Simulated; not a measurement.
# Ti6C4Lu2, a composed functional: a self-consistent calculation at fixed positions

Program: an electronic-structure code (development build), plane waves with its own PAW datasets. The cell is a known structure type with other elements put in, at an estimated volume. It was generated, and needn't be a real material.

## Input

Lengths are in Å, energies in eV and positions fractional. Keys for the starting density, mixing and convergence are left out.

```yaml
crystal:
  lattice:
    - [1.603112, 2.776672, 0.0]
    - [-1.603112, 2.776672, 0.0]
    - [0.0, 0.0, 19.548367]
  atoms:
    - { symbol: Ti, position: [0.0, 0.0, 0.0] }
    - { symbol: Ti, position: [0.0, 0.0, 0.5] }
    - { symbol: C, position: [0.3333, 0.3334, 0.5701] }
    - { symbol: C, position: [0.6666, 0.6667, 0.0701] }
    - { symbol: C, position: [0.3333, 0.3334, 0.9299] }
    - { symbol: C, position: [0.6667, 0.6667, 0.4299] }
    - { symbol: Ti, position: [0.3333, 0.3334, 0.129] }
    - { symbol: Ti, position: [0.6666, 0.6667, 0.629] }
    - { symbol: Ti, position: [0.3333, 0.3334, 0.371] }
    - { symbol: Ti, position: [0.6667, 0.6667, 0.871] }
    - { symbol: Lu, position: [0.0, 0.0, 0.25] }
    - { symbol: Lu, position: [0.0, 0.0, 0.75] }
kpoints:
  mp_grid: { grid: [6, 6, 1], shift: [0.0, 0.0, 0.0] }
magnetization:
  spin_polarized: false
scf:
  occupations: { method: fermi_dirac }
  lower_state_search: "off"
hamiltonian:
  pseudopotentials: { kind: paw }
  xc: { exchange: r2scan, correlation: pbe }
basis:
  ecutwfc: 500
```

## Result

- Free energy: -45521.2189 eV per cell, -3793.4349 eV per atom (its zero depends on the PAW datasets)
- Energy extrapolated to zero smearing: -45521.0904 eV per cell
- Valence electrons: 138
- k-points at the start of the run: 13
- Spin: not polarised

Electrons near each atom are the smooth valence density's integral over a sphere (radii in Å: Ti 1.40, C 1.06, Lu 1.40). The spheres may overlap, only waves up to 11 Å⁻¹ are summed, and the values aren't ionic charges.

| Atom | Electrons |
|---|---|
| Ti 1 | 10.94 |
| Ti 2 | 10.94 |
| C 3 | 3.82 |
| C 4 | 3.82 |
| C 5 | 3.82 |
| C 6 | 3.82 |
| Ti 7 | 11.06 |
| Ti 8 | 11.06 |
| Ti 9 | 11.06 |
| Ti 10 | 11.06 |
| Lu 11 | 23.14 |
| Lu 12 | 23.14 |

Long-wave Fourier components of the smooth valence density, as its integral over the cell times exp(-iG·r), in electrons:

| h k l | d, Å | Re | Im |
|---|---|---|---|
| 0 0 2 | 9.774 | -17.7 | 0.00 |
| 0 0 4 | 4.887 | 20.8 | 0.00 |
| 0 0 6 | 3.258 | -25.4 | 0.00 |
| 1 0 0 | 2.777 | 28.2 | 0.00 |
| 1 1 0 | 2.777 | 28.2 | 0.00 |
| 0 1 0 | 2.777 | 28.2 | 0.01 |
| 1 0 1 | 2.749 | -13.7 | 0.00 |
| 1 0 -1 | 2.749 | 13.7 | 0.00 |
| 1 1 1 | 2.749 | 13.7 | 0.00 |
| 1 1 -1 | 2.749 | -13.7 | 0.00 |
| 0 1 1 | 2.749 | -13.7 | 0.00 |
| 0 1 -1 | 2.749 | 13.7 | 0.00 |
| 1 1 2 | 2.671 | -20.8 | 0.00 |
| 1 1 -2 | 2.671 | -20.8 | 0.00 |

This state isn't known to be the ground state.
